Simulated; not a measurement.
# Bi2I6, a composed functional: a self-consistent calculation at fixed positions

Program: an electronic-structure code (development build), plane waves with its own PAW datasets. The cell is strained, with displaced atoms. It was generated, and needn't be a real material.

## Input

Lengths are in Å, energies in eV and positions fractional. Keys for the starting density, mixing and convergence are left out.

```yaml
crystal:
  lattice:
    - [3.736034, 6.558449, 0.031575]
    - [-3.755506, 6.569691, -0.042036]
    - [0.074127, -4.381596, 6.817035]
  atoms:
    - { symbol: Bi, position: [0.152373, 0.185032, 0.485024] }
    - { symbol: Bi, position: [0.828102, 0.852343, 0.502619] }
    - { symbol: I, position: [0.404779, 0.078035, 0.239703] }
    - { symbol: I, position: [0.747383, 0.437194, 0.238161] }
    - { symbol: I, position: [0.070302, 0.739907, 0.2496] }
    - { symbol: I, position: [0.598777, 0.911737, 0.770383] }
    - { symbol: I, position: [0.261446, 0.58195, 0.753874] }
    - { symbol: I, position: [0.936313, 0.250579, 0.755019] }
kpoints:
  mp_grid: { grid: [2, 2, 2], shift: [0, 0, 0] }
magnetization:
  spin_polarized: false
scf:
  occupations: { method: fermi_dirac }
hamiltonian:
  pseudopotentials: { kind: paw }
  xc: { preset: r2scan0, exx: 0.329 }
basis:
  ecutwfc: 500
```

## Result

The hybrid ran on the mesh above. Its free energy and density were then corrected to a 3×3×3 mesh, by adding the change that an r2SCAN run showed between the two meshes.

- Free energy: -69988.3656 eV per cell, -8748.5457 eV per atom (its zero depends on the PAW datasets)
- Valence electrons: 132
- k-points at the start of the run: 8
- Spin: not polarised

Electrons near each atom are the smooth valence density's integral over a sphere (radii in Å: Bi 1.40, I 1.40). The spheres may overlap, only waves up to 11 Å⁻¹ are summed, and the values aren't ionic charges.

| Atom | Electrons |
|---|---|
| Bi 1 | 12.56 |
| Bi 2 | 12.58 |
| I 3 | 15.10 |
| I 4 | 15.09 |
| I 5 | 15.11 |
| I 6 | 15.08 |
| I 7 | 15.08 |
| I 8 | 15.11 |

Long-wave Fourier components of the smooth valence density, as the integral over the cell of the density times exp(-iG·r), in electrons:

| h k l | d, Å | Re | Im |
|---|---|---|---|
| 0 0 1 | 6.812 | -20.5 | -0.95 |
| 1 1 -1 | 6.253 | 11.8 | -4.80 |
| 1 0 0 | 6.222 | 14.3 | 0.57 |
| 0 1 0 | 6.175 | 10.4 | 1.00 |
| 0 1 -1 | 5.538 | -11.3 | 0.42 |
| 1 1 0 | 5.519 | -15.2 | -1.02 |
| 1 0 -1 | 5.443 | -13.5 | 1.54 |
| 1 0 1 | 4.049 | -12.4 | -0.19 |
| 1 1 -2 | 4.035 | -6.19 | 4.57 |
| 0 1 1 | 3.986 | -8.19 | 1.65 |
| 1 2 -1 | 3.783 | -16.7 | -2.90 |
| 2 1 -1 | 3.774 | -21.9 | 0.30 |
| 1 -1 0 | 3.745 | -11.4 | 4.00 |
| 0 1 -2 | 3.491 | 11.1 | -5.38 |

This state isn't known to be the ground state.
